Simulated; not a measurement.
# CsPt3, r2SCAN: a self-consistent calculation at fixed positions

Program: an electronic-structure code (development build), plane waves with its own PAW datasets. The cell is a known structure type with other elements put in, at an estimated volume. It was generated, and needn't be a real material.

## Input

Lengths are in Å, energies in eV and positions fractional. Keys for the starting density, mixing and convergence are left out.

```yaml
crystal:
  lattice:
    - [4.495956, 0.0, 0.0]
    - [0.0, 4.495956, 0.0]
    - [0.0, 0.0, 4.495956]
  atoms:
    - { symbol: Cs, position: [0.0, 0.0, 0.0] }
    - { symbol: Pt, position: [0.0, 0.5, 0.5] }
    - { symbol: Pt, position: [0.5, 0.0, 0.5] }
    - { symbol: Pt, position: [0.5, 0.5, 0.0] }
kpoints:
  mp_grid: { grid: [4, 4, 4], shift: [0.0, 0.0, 0.0] }
magnetization:
  spin_polarized: false
scf:
  occupations: { method: fermi_dirac, width: 0.0105 }
  lower_state_search: "off"
hamiltonian:
  pseudopotentials: { kind: paw }
  xc: r2scan
basis:
  ecutwfc: 500
```

## Result

- Free energy: -43292.2666 eV per cell, -10823.0667 eV per atom (its zero depends on the PAW datasets)
- Energy extrapolated to zero smearing: -43292.2650 eV per cell
- Valence electrons: 63
- k-points at the start of the run: 10
- Spin: not polarised

Electrons near each atom are the smooth valence density's integral over a sphere (radii in Å: Cs 1.40, Pt 1.40). The spheres may overlap, only waves up to 11 Å⁻¹ are summed, and the values aren't ionic charges.

| Atom | Electrons |
|---|---|
| Cs 1 | 6.82 |
| Pt 2 | 16.68 |
| Pt 3 | 16.68 |
| Pt 4 | 16.68 |

Long-wave Fourier components of the smooth valence density, as its integral over the cell times exp(-iG·r), in electrons:

| h k l | d, Å | Re | Im |
|---|---|---|---|
| 0 0 1 | 4.496 | -8.89 | 0.00 |
| 0 1 0 | 4.496 | -8.89 | 0.00 |
| 1 0 0 | 4.496 | -8.89 | 0.00 |
| 0 1 1 | 3.179 | -8.14 | 0.00 |
| 0 1 -1 | 3.179 | -8.14 | 0.00 |
| 1 0 1 | 3.179 | -8.14 | 0.00 |
| 1 0 -1 | 3.179 | -8.14 | 0.00 |
| 1 1 0 | 3.179 | -8.14 | 0.00 |
| 1 -1 0 | 3.179 | -8.14 | 0.00 |
| 1 1 1 | 2.596 | 30.1 | 0.00 |
| 1 1 -1 | 2.596 | 30.1 | 0.00 |
| 1 -1 1 | 2.596 | 30.1 | 0.00 |
| 1 -1 -1 | 2.596 | 30.1 | 0.00 |
| 0 0 2 | 2.248 | 24.5 | 0.00 |

This state isn't known to be the ground state.
